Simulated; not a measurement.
# Tm3Cd, PBE: a self-consistent calculation at fixed positions

Program: an electronic-structure code (development build), plane waves with its own PAW datasets. The cell is a known structure type with other elements put in, at an estimated volume. It was generated, and needn't be a real material.

## Input

Lengths are in Å, energies in eV and positions fractional. Keys for the starting density, mixing and convergence are left out.

```yaml
crystal:
  lattice:
    - [4.707417, 0.0, 0.0]
    - [0.0, 4.707417, 0.0]
    - [0.0, 0.0, 4.707417]
  atoms:
    - { symbol: Tm, position: [0.0, 0.5, 0.5] }
    - { symbol: Tm, position: [0.5, 0.0, 0.5] }
    - { symbol: Tm, position: [0.5, 0.5, 0.0] }
    - { symbol: Cd, position: [0.0, 0.0, 0.0] }
kpoints:
  mp_grid: { grid: [4, 4, 4], shift: [0.5, 0.5, 0.5] }
magnetization:
  spin_polarized: false
scf:
  occupations: { method: fermi_dirac }
  lower_state_search: "off"
hamiltonian:
  pseudopotentials: { kind: paw }
  xc: pbe
basis:
  ecutwfc: 420
```

## Result

- Free energy: -46989.1208 eV per cell, -11747.2802 eV per atom (its zero depends on the PAW datasets)
- Energy extrapolated to zero smearing: -46988.6015 eV per cell
- Valence electrons: 89
- k-points at the start of the run: 4
- Spin: not polarised

Electrons near each atom are the smooth valence density's integral over a sphere (radii in Å: Tm 1.40, Cd 1.40). The spheres may overlap, only waves up to 11 Å⁻¹ are summed, and the values aren't ionic charges.

| Atom | Electrons |
|---|---|
| Tm 1 | 20.90 |
| Tm 2 | 20.90 |
| Tm 3 | 20.90 |
| Cd 4 | 18.79 |

Long-wave Fourier components of the smooth valence density, as its integral over the cell times exp(-iG·r), in electrons:

| h k l | d, Å | Re | Im |
|---|---|---|---|
| 0 0 1 | 4.707 | -2.43 | 0.00 |
| 0 1 0 | 4.707 | -2.43 | 0.00 |
| 1 0 0 | 4.707 | -2.43 | 0.00 |
| 0 1 1 | 3.329 | -2.23 | 0.00 |
| 0 1 -1 | 3.329 | -2.23 | 0.00 |
| 1 0 1 | 3.329 | -2.23 | 0.00 |
| 1 0 -1 | 3.329 | -2.23 | 0.00 |
| 1 1 0 | 3.329 | -2.23 | 0.00 |
| 1 -1 0 | 3.329 | -2.23 | 0.00 |
| 1 1 1 | 2.718 | 56.9 | 0.00 |
| 1 1 -1 | 2.718 | 56.9 | 0.00 |
| 1 -1 1 | 2.718 | 56.9 | 0.00 |
| 1 -1 -1 | 2.718 | 56.9 | 0.00 |
| 0 0 2 | 2.354 | 51.4 | 0.00 |

This state isn't known to be the ground state.
